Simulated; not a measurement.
# Y2I2N2, PBE: a self-consistent calculation at fixed positions

Program: an electronic-structure code (development build), plane waves with its own PAW datasets. The cell is a known structure type with other elements put in, then strained and with its atoms displaced. It was generated, and needn't be a real material.

## Input

Lengths are in Å, energies in eV and positions fractional. Keys for the starting density, mixing and convergence are left out.

```yaml
crystal:
  lattice:
    - [4.332653, 0.066452, -0.044061]
    - [0.066452, 4.485525, 0.049617]
    - [-0.075421, 0.084931, 7.488596]
  atoms:
    - { symbol: "Y", position: [0.00783, 0.492072, 0.172702] }
    - { symbol: "Y", position: [0.483434, 0.017947, 0.826607] }
    - { symbol: I, position: [0.987329, 0.526267, 0.608111] }
    - { symbol: I, position: [0.513486, 0.993574, 0.3843] }
    - { symbol: "N", position: [0.009686, 0.989468, 0.00613] }
    - { symbol: "N", position: [0.513559, 0.508846, 0.009251] }
kpoints:
  mp_grid: { grid: [4, 4, 3], shift: [0.5, 0.5, 0.0] }
magnetization:
  spin_polarized: false
scf:
  occupations: { method: fermi_dirac }
  lower_state_search: "off"
hamiltonian:
  pseudopotentials: { kind: paw }
  xc: pbe
basis:
  ecutwfc: 420
```

## Result

- Free energy: -23494.8526 eV per cell, -3915.8088 eV per atom (its zero depends on the PAW datasets)
- Energy extrapolated to zero smearing: -23494.7473 eV per cell
- Valence electrons: 66
- k-points at the start of the run: 24
- Spin: not polarised

Electrons near each atom are the smooth valence density's integral over a sphere (radii in Å: Y 1.40, I 1.40, N 1.02). The spheres may overlap, only waves up to 11 Å⁻¹ are summed, and the values aren't ionic charges.

| Atom | Electrons |
|---|---|
| Y 1 | 8.72 |
| Y 2 | 8.67 |
| I 3 | 15.13 |
| I 4 | 15.13 |
| N 5 | 4.52 |
| N 6 | 4.52 |

Long-wave Fourier components of the smooth valence density, as its integral over the cell times exp(-iG·r), in electrons:

| h k l | d, Å | Re | Im |
|---|---|---|---|
| 0 0 1 | 7.486 | -5.19 | -1.02 |
| 0 1 0 | 4.483 | 0.11 | 2.01 |
| 1 0 0 | 4.330 | 0.06 | 1.11 |
| 0 1 1 | 3.885 | -0.35 | -5.84 |
| 0 1 -1 | 3.808 | 0.73 | 2.02 |
| 1 0 -1 | 3.783 | -0.71 | -5.99 |
| 0 0 2 | 3.743 | 4.64 | -0.63 |
| 1 0 1 | 3.715 | 0.10 | 2.29 |
| 1 1 0 | 3.163 | -25.0 | 0.93 |
| 1 -1 0 | 3.068 | -23.7 | -2.39 |
| 1 1 1 | 2.915 | 16.7 | -1.37 |
| 1 1 -1 | 2.913 | 17.3 | -1.47 |
| 0 1 2 | 2.906 | 0.59 | 28.9 |
| 1 -1 -1 | 2.870 | 13.0 | -0.12 |

This state isn't known to be the ground state.
